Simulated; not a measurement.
# CePt3, a composed functional: a self-consistent calculation at fixed positions

Program: an electronic-structure code (development build), plane waves with its own PAW datasets. The cell is strained, with displaced atoms. It was generated, and needn't be a real material.

## Input

Lengths are in Å, energies in eV and positions fractional. Keys for the starting density, mixing and convergence are left out.

```yaml
crystal:
  lattice:
    - [4.209554, 0.018136, -0.004602]
    - [0.018136, 4.190473, -0.026142]
    - [-0.004602, -0.026142, 4.100239]
  atoms:
    - { symbol: Ce, position: [0.032517, 0.977185, 0.065578], spin: 1.0 }
    - { symbol: Pt, position: [0.031437, 0.469219, 0.519296] }
    - { symbol: Pt, position: [0.485787, 0.049543, 0.546439] }
    - { symbol: Pt, position: [0.512392, 0.489059, 0.971803] }
kpoints:
  mp_grid: { grid: [4, 4, 5], shift: [0, 0, 0] }
magnetization:
  spin_polarized: true
scf:
  occupations: { method: methfessel_paxton, width: 0.0369 }
hamiltonian:
  pseudopotentials: { kind: paw }
  xc: { exchange: pbe, correlation: pbe, exx: { coeff: 0.324 } }
basis:
  ecutwfc: 420
```

## Result

- Free energy: -44148.3295 eV per cell, -11037.0824 eV per atom (its zero depends on the PAW datasets)
- Energy extrapolated to zero smearing: -44148.3295 eV per cell
- Valence electrons: 66
- k-points at the start of the run: 42
- Spin: collinear
- Total spin moment of the cell: about 1.0 μB

Electrons near each atom are the smooth valence density's integral over a sphere (radii in Å: Ce 1.40, Pt 1.40). The spheres may overlap, only waves up to 11 Å⁻¹ are summed, and the values aren't ionic charges. The spin moments are the program's own, from other spheres that don't overlap.

| Atom | Electrons | Spin moment, μB |
|---|---|---|
| Ce 1 | 9.55 | 0.95 |
| Pt 2 | 17.15 | -0.01 |
| Pt 3 | 17.20 | -0.01 |
| Pt 4 | 17.14 | -0.01 |

Long-wave Fourier components of the smooth valence density, as its integral over the cell times exp(-iG·r), in electrons:

| h k l | d, Å | Re | Im |
|---|---|---|---|
| 1 0 0 | 4.209 | -7.04 | -4.34 |
| 0 1 0 | 4.190 | -7.16 | -6.80 |
| 0 0 1 | 4.100 | -6.81 | 5.16 |
| 1 1 0 | 2.982 | -6.07 | 2.01 |
| 1 -1 0 | 2.957 | -5.02 | -3.20 |
| 0 1 -1 | 2.949 | -7.40 | 7.02 |
| 1 0 -1 | 2.940 | -6.77 | 8.42 |
| 1 0 1 | 2.934 | -6.72 | -2.41 |
| 0 1 1 | 2.912 | -4.28 | 3.06 |
| 1 1 -1 | 2.424 | 28.3 | 1.03 |
| 1 -1 1 | 2.407 | 26.4 | -4.94 |
| 1 1 1 | 2.400 | 26.6 | -5.05 |
| 1 -1 -1 | 2.390 | 25.3 | 0.64 |
| 2 0 0 | 2.105 | 21.9 | -3.27 |

This state isn't known to be the ground state. An open f shell has many self-consistent states, and a run often ends in a higher one.
